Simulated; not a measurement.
# MnGa6Gd2, PBE: a self-consistent calculation at fixed positions

Program: an electronic-structure code (development build), plane waves with its own PAW datasets. The cell is strained, with displaced atoms. It was generated, and needn't be a real material.

## Input

Lengths are in Å, energies in eV and positions fractional. Keys for the starting density, mixing and convergence are left out.

```yaml
crystal:
  lattice:
    - [-0.080261, 4.497077, 4.361739]
    - [4.367669, 0.000641, 4.280837]
    - [4.325941, 4.374446, 0.04237]
  atoms:
    - { symbol: Mn, position: [0.548626, 0.507505, 0.476256] }
    - { symbol: Ga, position: [0.750395, 0.216219, 0.243496] }
    - { symbol: Ga, position: [0.202115, 0.808983, 0.204976] }
    - { symbol: Ga, position: [0.198682, 0.787057, 0.805275] }
    - { symbol: Ga, position: [0.760505, 0.211465, 0.807482] }
    - { symbol: Ga, position: [0.225094, 0.213761, 0.775778] }
    - { symbol: Ga, position: [0.739319, 0.783487, 0.270413] }
    - { symbol: Gd, position: [0.281688, 0.260323, 0.246941] }
    - { symbol: Gd, position: [0.733958, 0.758383, 0.734641] }
kpoints:
  mp_grid: { grid: [4, 4, 4], shift: [0.5, 0.5, 0.0] }
magnetization:
  spin_polarized: false
scf:
  occupations: { method: fermi_dirac }
  lower_state_search: "off"
hamiltonian:
  pseudopotentials: { kind: paw }
  xc: pbe
basis:
  ecutwfc: 420
```

## Result

- Free energy: -45249.8671 eV per cell, -5027.7630 eV per atom (its zero depends on the PAW datasets)
- Energy extrapolated to zero smearing: -45249.0059 eV per cell
- Valence electrons: 129
- k-points at the start of the run: 32
- Spin: not polarised

Electrons near each atom are the smooth valence density's integral over a sphere (radii in Å: Mn 1.40, Ga 1.40, Gd 1.40). The spheres may overlap, only waves up to 11 Å⁻¹ are summed, and the values aren't ionic charges.

| Atom | Electrons |
|---|---|
| Mn 1 | 14.85 |
| Ga 2 | 12.29 |
| Ga 3 | 12.17 |
| Ga 4 | 12.15 |
| Ga 5 | 12.19 |
| Ga 6 | 12.12 |
| Ga 7 | 12.59 |
| Gd 8 | 15.92 |
| Gd 9 | 15.94 |

Long-wave Fourier components of the smooth valence density, as its integral over the cell times exp(-iG·r), in electrons:

| h k l | d, Å | Re | Im |
|---|---|---|---|
| 1 0 0 | 5.158 | -8.27 | 5.38 |
| 1 1 1 | 5.035 | 8.35 | 2.28 |
| 0 1 0 | 5.032 | 3.31 | 0.19 |
| 0 0 1 | 4.971 | -2.34 | -3.02 |
| 1 0 1 | 4.433 | 9.92 | -4.27 |
| 0 1 1 | 4.386 | 8.19 | -0.58 |
| 1 1 0 | 4.299 | 7.07 | 0.37 |
| 1 -1 0 | 3.161 | 17.1 | -6.62 |
| 2 1 1 | 3.130 | 13.1 | -8.25 |
| 1 0 -1 | 3.083 | 14.5 | -14.2 |
| 1 1 2 | 3.076 | 16.7 | -0.44 |
| 1 2 1 | 3.057 | 16.5 | -5.37 |
| 0 1 -1 | 3.044 | 17.1 | -4.33 |
| 2 0 1 | 2.707 | -9.55 | 2.46 |

This state isn't known to be the ground state.
